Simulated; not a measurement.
# NaCl6YCs2, r2SCAN: a self-consistent calculation at fixed positions

Program: an electronic-structure code (development build), plane waves with its own PAW datasets. The cell is a known structure type with other elements put in, at an estimated volume. It was generated, and needn't be a real material.

## Input

Lengths are in Å, energies in eV and positions fractional. Keys for the starting density, mixing and convergence are left out.

```yaml
crystal:
  lattice:
    - [0.0, 5.485274, 5.485274]
    - [5.485274, 0.0, 5.485274]
    - [5.485274, 5.485274, 0.0]
  atoms:
    - { symbol: Na, position: [0.5, 0.5, 0.5] }
    - { symbol: Cl, position: [0.7554, 0.2446, 0.2446] }
    - { symbol: Cl, position: [0.2446, 0.7554, 0.2446] }
    - { symbol: Cl, position: [0.2446, 0.7554, 0.7554] }
    - { symbol: Cl, position: [0.7554, 0.2446, 0.7554] }
    - { symbol: Cl, position: [0.2446, 0.2446, 0.7554] }
    - { symbol: Cl, position: [0.7554, 0.7554, 0.2446] }
    - { symbol: "Y", position: [0.0, 0.0, 0.0] }
    - { symbol: Cs, position: [0.25, 0.25, 0.25] }
    - { symbol: Cs, position: [0.75, 0.75, 0.75] }
kpoints:
  mp_grid: { grid: [3, 3, 3], shift: [0.0, 0.0, 0.0] }
magnetization:
  spin_polarized: false
scf:
  occupations: { method: gaussian, width: 0.0474 }
  lower_state_search: "off"
hamiltonian:
  pseudopotentials: { kind: paw }
  xc: r2scan
basis:
  ecutwfc: 500
```

## Result

- Free energy: -23245.9750 eV per cell, -2324.5975 eV per atom (its zero depends on the PAW datasets)
- Energy extrapolated to zero smearing: -23245.9750 eV per cell
- Valence electrons: 80
- k-points at the start of the run: 4
- Spin: not polarised

Electrons near each atom are the smooth valence density's integral over a sphere (radii in Å: Na 1.40, Cl 1.28, Y 1.40, Cs 1.40). The spheres may overlap, only waves up to 11 Å⁻¹ are summed, and the values aren't ionic charges.

| Atom | Electrons |
|---|---|
| Na 1 | 8.23 |
| Cl 2 | 6.24 |
| Cl 3 | 6.24 |
| Cl 4 | 6.24 |
| Cl 5 | 6.24 |
| Cl 6 | 6.24 |
| Cl 7 | 6.24 |
| Y 8 | 8.70 |
| Cs 9 | 6.67 |
| Cs 10 | 6.67 |

Long-wave Fourier components of the smooth valence density, as its integral over the cell times exp(-iG·r), in electrons:

| h k l | d, Å | Re | Im |
|---|---|---|---|
| 0 1 0 | 6.334 | 1.87 | 0.00 |
| 1 0 0 | 6.334 | 1.87 | 0.00 |
| 0 0 1 | 6.334 | 1.87 | 0.00 |
| 1 1 1 | 6.334 | 1.87 | 0.00 |
| 0 1 1 | 5.485 | 15.4 | 0.00 |
| 1 0 1 | 5.485 | 15.4 | 0.00 |
| 1 1 0 | 5.485 | 15.4 | 0.00 |
| 1 -1 0 | 3.879 | 13.3 | 0.00 |
| 0 1 -1 | 3.879 | 13.3 | 0.00 |
| 1 0 -1 | 3.879 | 13.3 | 0.00 |
| 1 2 1 | 3.879 | 13.3 | 0.00 |
| 2 1 1 | 3.879 | 13.3 | 0.00 |
| 1 1 2 | 3.879 | 13.3 | 0.00 |
| 0 2 1 | 3.308 | -1.45 | 0.00 |

This state isn't known to be the ground state.
